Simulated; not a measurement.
# Pb3Y, PBE: a self-consistent calculation at fixed positions

Program: an electronic-structure code (development build), plane waves with its own PAW datasets. The cell is a crystal's, with a point defect. It was generated, and needn't be a real material.

## Input

Lengths are in Å, energies in eV and positions fractional. Keys for the starting density, mixing and convergence are left out.

```yaml
crystal:
  lattice:
    - [4.791671, 0.074557, 0.163674]
    - [0.074557, 4.598457, -0.011464]
    - [0.163674, -0.011464, 4.56569]
  atoms:
    - { symbol: Pb, position: [0.016672, 0.985569, 0.037148] }
    - { symbol: Pb, position: [0.983039, 0.504812, 0.505955] }
    - { symbol: "Y", position: [0.508184, 0.979277, 0.478477] }
    - { symbol: Pb, position: [0.545023, 0.556849, 0.017971] }
kpoints:
  mp_grid: { grid: [4, 4, 4], shift: [0.5, 0.5, 0.5] }
magnetization:
  spin_polarized: false
scf:
  occupations: { method: fermi_dirac }
  lower_state_search: "off"
hamiltonian:
  pseudopotentials: { kind: paw }
  xc: pbe
basis:
  ecutwfc: 420
```

## Result

- Free energy: -39567.8067 eV per cell, -9891.9517 eV per atom (its zero depends on the PAW datasets)
- Energy extrapolated to zero smearing: -39567.7661 eV per cell
- Valence electrons: 53
- k-points at the start of the run: 32
- Spin: not polarised

Electrons near each atom are the smooth valence density's integral over a sphere (radii in Å: Pb 1.40, Y 1.40). The spheres may overlap, only waves up to 11 Å⁻¹ are summed, and the values aren't ionic charges.

| Atom | Electrons |
|---|---|
| Pb 1 | 12.19 |
| Pb 2 | 12.18 |
| Y 3 | 8.99 |
| Pb 4 | 12.24 |

Long-wave Fourier components of the smooth valence density, as its integral over the cell times exp(-iG·r), in electrons:

| h k l | d, Å | Re | Im |
|---|---|---|---|
| 1 0 0 | 4.781 | 3.10 | 3.38 |
| 0 1 0 | 4.597 | -2.23 | 5.91 |
| 0 0 1 | 4.557 | 2.52 | -4.22 |
| 1 0 1 | 3.421 | -2.31 | 0.40 |
| 1 1 0 | 3.368 | 0.86 | -6.25 |
| 1 -1 0 | 3.262 | 2.50 | -1.00 |
| 0 1 -1 | 3.247 | 2.24 | 4.61 |
| 0 1 1 | 3.226 | 3.44 | 0.40 |
| 1 0 -1 | 3.189 | -2.47 | 0.15 |
| 1 1 1 | 2.768 | 23.1 | -5.03 |
| 1 -1 1 | 2.721 | 24.1 | -2.61 |
| 1 1 -1 | 2.653 | 22.9 | -1.38 |
| 1 -1 -1 | 2.589 | 22.7 | 1.14 |
| 2 0 0 | 2.390 | 19.6 | -3.43 |

This state isn't known to be the ground state.
